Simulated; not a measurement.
# MgAlF5, a composed functional: a self-consistent calculation at fixed positions

Program: an electronic-structure code (development build), plane waves with its own PAW datasets. The cell is strained, with displaced atoms. It was generated, and needn't be a real material.

## Input

Lengths are in Å, energies in eV and positions fractional. Keys for the starting density, mixing and convergence are left out.

```yaml
crystal:
  lattice:
    - [-0.001673, -0.075721, 3.564467]
    - [3.630863, -3.195429, 1.845948]
    - [3.572493, 3.124158, -1.849381]
  atoms:
    - { symbol: Mg, position: [0.003775, 0.996996, 0.000911] }
    - { symbol: Al, position: [0.983953, 0.499563, 0.492438] }
    - { symbol: F, position: [0.004262, 0.742095, 0.738113] }
    - { symbol: F, position: [0.011278, 0.260736, 0.255961] }
    - { symbol: F, position: [0.516166, 0.498411, 0.503872] }
    - { symbol: F, position: [0.716109, 0.789019, 0.208876] }
    - { symbol: F, position: [0.285748, 0.213086, 0.79485] }
kpoints:
  mp_grid: { grid: [4, 2, 2], shift: [0, 0, 0] }
magnetization:
  spin_polarized: false
scf:
  occupations: { method: fermi_dirac }
hamiltonian:
  pseudopotentials: { kind: paw }
  xc:
    exchange: pbe
    correlation: pbe
    exx: { coeff: 0.455, omega: 0.26 }
basis:
  ecutwfc: 420
```

## Result

The hybrid ran on the mesh above. Its free energy and density were then corrected to a 6×4×4 mesh, by adding the change that a PBE run showed between the two meshes.

- Free energy: -6514.0246 eV per cell, -930.5749 eV per atom (its zero depends on the PAW datasets)
- Valence electrons: 48
- k-points at the start of the run: 12
- Spin: not polarised

Electrons near each atom are the smooth valence density's integral over a sphere (radii in Å: Mg 1.40, Al 1.40, F 0.96). The spheres may overlap, only waves up to 11 Å⁻¹ are summed, and the values aren't ionic charges.

| Atom | Electrons |
|---|---|
| Mg 1 | 9.51 |
| Al 2 | 5.30 |
| F 3 | 6.88 |
| F 4 | 6.89 |
| F 5 | 6.91 |
| F 6 | 6.85 |
| F 7 | 6.84 |

Long-wave Fourier components of the smooth valence density, as its integral over the cell times exp(-iG·r), in electrons:

| h k l | d, Å | Re | Im |
|---|---|---|---|
| 0 1 0 | 4.762 | 2.77 | 0.07 |
| 0 0 1 | 4.671 | 3.22 | 0.03 |
| 0 1 1 | 3.601 | 14.1 | -0.28 |
| 1 0 -1 | 3.195 | 0.54 | -0.67 |
| 1 1 0 | 3.191 | -0.01 | -0.44 |
| 1 1 -1 | 3.151 | 10.1 | -0.43 |
| 0 1 -1 | 3.119 | 14.7 | -0.03 |
| 1 0 0 | 3.039 | 10.7 | -0.07 |
| 1 2 0 | 2.381 | -10.2 | 1.19 |
| 0 2 0 | 2.381 | -6.77 | 0.62 |
| 1 0 -2 | 2.361 | -10.7 | 0.95 |
| 0 0 2 | 2.335 | -6.33 | -0.44 |
| 1 -1 -1 | 2.335 | -9.44 | 0.73 |
| 1 1 1 | 2.310 | -9.85 | 0.93 |

This state isn't known to be the ground state.
